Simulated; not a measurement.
# Co2N4C2, r2SCAN: a self-consistent calculation at fixed positions

Program: an electronic-structure code (development build), plane waves with its own PAW datasets. The cell matches entry 4307548 of the Crystallography Open Database, at 0.993 times its volume per atom.

## Input

Lengths are in Å, energies in eV and positions fractional. Keys for the starting density, mixing and convergence are left out.

```yaml
crystal:
  lattice:
    - [1.602765, 2.776067, 0.0]
    - [-1.602765, 2.776067, 0.0]
    - [0.0, 0.0, 9.368557]
  atoms:
    - { symbol: Co, position: [0.0, 0.0, 0.5] }
    - { symbol: Co, position: [0.0, 0.0, 0.0] }
    - { symbol: "N", position: [0.6667, 0.6666, 0.3805] }
    - { symbol: "N", position: [0.3334, 0.3333, 0.8805] }
    - { symbol: "N", position: [0.6667, 0.6666, 0.1195] }
    - { symbol: "N", position: [0.3333, 0.3333, 0.6195] }
    - { symbol: C, position: [0.6667, 0.6666, 0.25] }
    - { symbol: C, position: [0.3334, 0.3333, 0.75] }
kpoints:
  mp_grid: { grid: [6, 6, 2], shift: [0.0, 0.0, 0.0] }
magnetization:
  spin_polarized: false
scf:
  occupations: { method: gaussian, width: 0.0351 }
  lower_state_search: "off"
hamiltonian:
  pseudopotentials: { kind: paw }
  xc: r2scan
basis:
  ecutwfc: 500
```

## Result

- Free energy: -12303.0431 eV per cell, -1537.8804 eV per atom (its zero depends on the PAW datasets)
- Energy extrapolated to zero smearing: -12303.0394 eV per cell
- Valence electrons: 62
- k-points at the start of the run: 40
- Spin: not polarised

Electrons near each atom are the smooth valence density's integral over a sphere (radii in Å: Co 1.39, N 1.02, C 1.06). The spheres may overlap, only waves up to 11 Å⁻¹ are summed, and the values aren't ionic charges.

| Atom | Electrons |
|---|---|
| Co 1 | 16.49 |
| Co 2 | 16.49 |
| N 3 | 5.36 |
| N 4 | 5.36 |
| N 5 | 5.36 |
| N 6 | 5.36 |
| C 7 | 5.26 |
| C 8 | 5.26 |

Long-wave Fourier components of the smooth valence density, as the integral over the cell of the density times exp(-iG·r), in electrons:

| h k l | d, Å | Re | Im |
|---|---|---|---|
| 0 0 2 | 4.684 | 24.7 | 0.00 |
| 0 1 0 | 2.776 | 15.7 | 0.00 |
| 1 0 0 | 2.776 | 15.7 | 0.00 |
| 1 1 0 | 2.776 | 15.7 | 0.00 |
| 0 1 1 | 2.662 | 10.4 | 0.00 |
| 0 1 -1 | 2.662 | -10.4 | 0.00 |
| 1 0 1 | 2.662 | 10.4 | 0.00 |
| 1 0 -1 | 2.662 | -10.4 | 0.00 |
| 1 1 1 | 2.662 | -10.4 | 0.00 |
| 1 1 -1 | 2.662 | 10.4 | 0.00 |
| 0 1 2 | 2.388 | 23.2 | 0.00 |
| 0 1 -2 | 2.388 | 23.2 | 0.00 |
| 1 0 2 | 2.388 | 23.2 | 0.00 |
| 1 0 -2 | 2.388 | 23.2 | 0.00 |

This state isn't known to be the ground state. Spin polarisation was switched off, and a magnetic state may lie much lower.
